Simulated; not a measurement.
# S2Au, a composed functional: a self-consistent calculation at fixed positions

Program: an electronic-structure code (development build), plane waves with its own PAW datasets. The cell is a known structure type with other elements put in, then strained and with its atoms displaced. It was generated, and needn't be a real material.

## Input

Lengths are in Å, energies in eV and positions fractional. Keys for the starting density, mixing and convergence are left out.

```yaml
crystal:
  lattice:
    - [3.60125, -0.001167, 0.000226]
    - [-1.801636, 3.118212, -0.0003]
    - [0.000305, -0.000291, 4.85976]
  atoms:
    - { symbol: S, position: [0.314048, 0.652779, 0.275785] }
    - { symbol: S, position: [0.641522, 0.344387, 0.77432] }
    - { symbol: Au, position: [0.015851, 0.024501, 0.014672] }
kpoints:
  mp_grid: { grid: [6, 6, 4], shift: [0.5, 0.5, 0.5] }
magnetization:
  spin_polarized: false
scf:
  occupations: { method: cold, width: 0.0591 }
  lower_state_search: "off"
hamiltonian:
  pseudopotentials: { kind: paw }
  xc: { exchange: { slater: 0.23, rpbe: 0.77 }, correlation: pbe }
basis:
  ecutwfc: 420
```

## Result

- Free energy: -14859.1358 eV per cell, -4953.0453 eV per atom (its zero depends on the PAW datasets)
- Energy extrapolated to zero smearing: -14859.1357 eV per cell
- Valence electrons: 31
- k-points at the start of the run: 72
- Spin: not polarised

Electrons near each atom are the smooth valence density's integral over a sphere (radii in Å: S 1.32, Au 1.40). The spheres may overlap, only waves up to 11 Å⁻¹ are summed, and the values aren't ionic charges.

| Atom | Electrons |
|---|---|
| S 1 | 5.33 |
| S 2 | 5.41 |
| Au 3 | 18.22 |

Long-wave Fourier components of the smooth valence density, as its integral over the cell times exp(-iG·r), in electrons:

| h k l | d, Å | Re | Im |
|---|---|---|---|
| 0 0 1 | 4.860 | 15.3 | -1.42 |
| 1 -1 0 | 3.119 | 9.74 | 0.36 |
| 0 1 0 | 3.118 | 8.76 | -1.87 |
| 1 0 0 | 3.118 | 9.15 | -1.57 |
| 1 -1 1 | 2.625 | 13.7 | -0.48 |
| 1 -1 -1 | 2.625 | 6.66 | 0.47 |
| 0 1 -1 | 2.624 | 6.98 | -1.17 |
| 1 0 1 | 2.624 | 6.64 | -1.90 |
| 1 0 -1 | 2.624 | 13.4 | 0.89 |
| 0 1 1 | 2.624 | 13.1 | -2.96 |
| 0 0 2 | 2.430 | 6.17 | -0.73 |
| 1 -1 2 | 1.917 | 6.97 | -0.95 |
| 1 -1 -2 | 1.917 | 6.77 | 1.75 |
| 0 1 -2 | 1.917 | 7.14 | 0.41 |

This state isn't known to be the ground state.
